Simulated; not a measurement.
# YGe2N2, a composed functional: a self-consistent calculation at fixed positions

Program: an electronic-structure code (development build), plane waves with its own PAW datasets. The cell is a known structure type with other elements put in, then strained and with its atoms displaced. It was generated, and needn't be a real material.

## Input

Lengths are in Å, energies in eV and positions fractional. Keys for the starting density, mixing and convergence are left out.

```yaml
crystal:
  lattice:
    - [4.092578, 0.002356, 0.002825]
    - [-2.044249, 3.557511, -0.001409]
    - [0.0045, 6.0e-06, 6.532657]
  atoms:
    - { symbol: "Y", position: [0.029705, 0.003436, 0.006646] }
    - { symbol: Ge, position: [0.350675, 0.674355, 0.250458] }
    - { symbol: Ge, position: [0.64768, 0.337266, 0.77449] }
    - { symbol: "N", position: [0.305755, 0.640801, 0.623127] }
    - { symbol: "N", position: [0.6965, 0.351241, 0.349309] }
kpoints:
  mp_grid: { grid: [5, 5, 3], shift: [0.0, 0.5, 0.5] }
magnetization:
  spin_polarized: false
scf:
  occupations: { method: fermi_dirac, width: 0.0203 }
  lower_state_search: "off"
hamiltonian:
  pseudopotentials: { kind: paw }
  xc: { exchange: { pbe: 0.1, rpw86: 0.9 }, correlation: lyp }
basis:
  ecutwfc: 420
```

## Result

- Free energy: -13301.1806 eV per cell, -2660.2361 eV per atom (its zero depends on the PAW datasets)
- Energy extrapolated to zero smearing: -13301.1787 eV per cell
- Valence electrons: 49
- k-points at the start of the run: 38
- Spin: not polarised

Electrons near each atom are the smooth valence density's integral over a sphere (radii in Å: Y 1.40, Ge 1.40, N 1.02). The spheres may overlap, only waves up to 11 Å⁻¹ are summed, and the values aren't ionic charges.

| Atom | Electrons |
|---|---|
| Y 1 | 8.97 |
| Ge 2 | 12.75 |
| Ge 3 | 12.73 |
| N 4 | 4.34 |
| N 5 | 4.39 |

Long-wave Fourier components of the smooth valence density, as its integral over the cell times exp(-iG·r), in electrons:

| h k l | d, Å | Re | Im |
|---|---|---|---|
| 0 0 1 | 6.533 | 4.85 | -1.04 |
| 0 1 0 | 3.559 | -8.73 | 0.10 |
| 1 0 0 | 3.550 | -9.00 | -1.19 |
| 1 -1 0 | 3.546 | -6.55 | -1.29 |
| 0 0 2 | 3.266 | -14.9 | 2.42 |
| 0 1 1 | 3.125 | 20.3 | -2.33 |
| 0 1 -1 | 3.125 | -5.53 | -1.06 |
| 1 0 1 | 3.120 | -4.91 | 0.46 |
| 1 -1 1 | 3.118 | 20.5 | -1.85 |
| 1 0 -1 | 3.117 | 16.7 | 0.74 |
| 1 -1 -1 | 3.115 | -6.21 | -3.71 |
| 0 1 2 | 2.406 | 18.8 | -1.55 |
| 0 1 -2 | 2.406 | 6.07 | 1.47 |
| 1 0 2 | 2.405 | 6.84 | -2.99 |

This state isn't known to be the ground state.
